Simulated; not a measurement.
# AgHg2Ti, PBE: a self-consistent calculation at fixed positions

Program: an electronic-structure code (development build), plane waves with its own PAW datasets. The cell is disordered. It was generated, and needn't be a real material.

## Input

Lengths are in Å, energies in eV and positions fractional. Keys for the starting density, mixing and convergence are left out.

```yaml
crystal:
  lattice:
    - [4.024484, -0.741532, -0.71226]
    - [-0.112889, 3.860702, -0.44901]
    - [0.019217, -0.79172, 4.831521]
  atoms:
    - { symbol: Ag, position: [0.42296, 0.845603, 0.442078] }
    - { symbol: Hg, position: [0.545454, 0.745873, 0.940332] }
    - { symbol: Hg, position: [0.098688, 0.214093, 0.066637] }
    - { symbol: Ti, position: [0.932817, 0.443802, 0.603973] }
kpoints:
  mp_grid: { grid: [5, 5, 4], shift: [0.0, 0.0, 0.0] }
magnetization:
  spin_polarized: false
scf:
  occupations: { method: fermi_dirac, width: 0.0363 }
  lower_state_search: "off"
hamiltonian:
  pseudopotentials: { kind: paw }
  xc: pbe
basis:
  ecutwfc: 420
```

## Result

- Free energy: -37714.2861 eV per cell, -9428.5715 eV per atom (its zero depends on the PAW datasets)
- Energy extrapolated to zero smearing: -37714.2763 eV per cell
- Valence electrons: 71
- k-points at the start of the run: 51
- Spin: not polarised

Electrons near each atom are the smooth valence density's integral over a sphere (radii in Å: Ag 1.40, Hg 1.40, Ti 1.40). The spheres may overlap, only waves up to 11 Å⁻¹ are summed, and the values aren't ionic charges.

| Atom | Electrons |
|---|---|
| Ag 1 | 18.40 |
| Hg 2 | 19.02 |
| Hg 3 | 18.91 |
| Ti 4 | 10.86 |

Long-wave Fourier components of the smooth valence density, as its integral over the cell times exp(-iG·r), in electrons:

| h k l | d, Å | Re | Im |
|---|---|---|---|
| 0 0 1 | 4.614 | 7.51 | -0.52 |
| 1 0 0 | 4.000 | -7.36 | -7.86 |
| 0 1 0 | 3.635 | 3.06 | 9.22 |
| 0 1 -1 | 3.412 | 5.93 | 0.85 |
| 1 0 -1 | 3.372 | 12.4 | 0.35 |
| 1 -1 0 | 3.072 | -5.24 | 26.1 |
| 1 0 1 | 2.763 | -4.39 | -0.57 |
| 1 -1 1 | 2.695 | 27.0 | 9.61 |
| 1 1 -1 | 2.507 | -0.09 | -3.22 |
| 0 1 1 | 2.505 | -2.74 | -13.0 |
| 1 -1 -1 | 2.438 | 22.0 | 13.1 |
| 1 1 0 | 2.423 | -11.9 | -33.5 |
| 0 0 2 | 2.307 | 22.1 | 0.51 |
| 0 1 -2 | 2.294 | 24.5 | -0.89 |

This state isn't known to be the ground state.
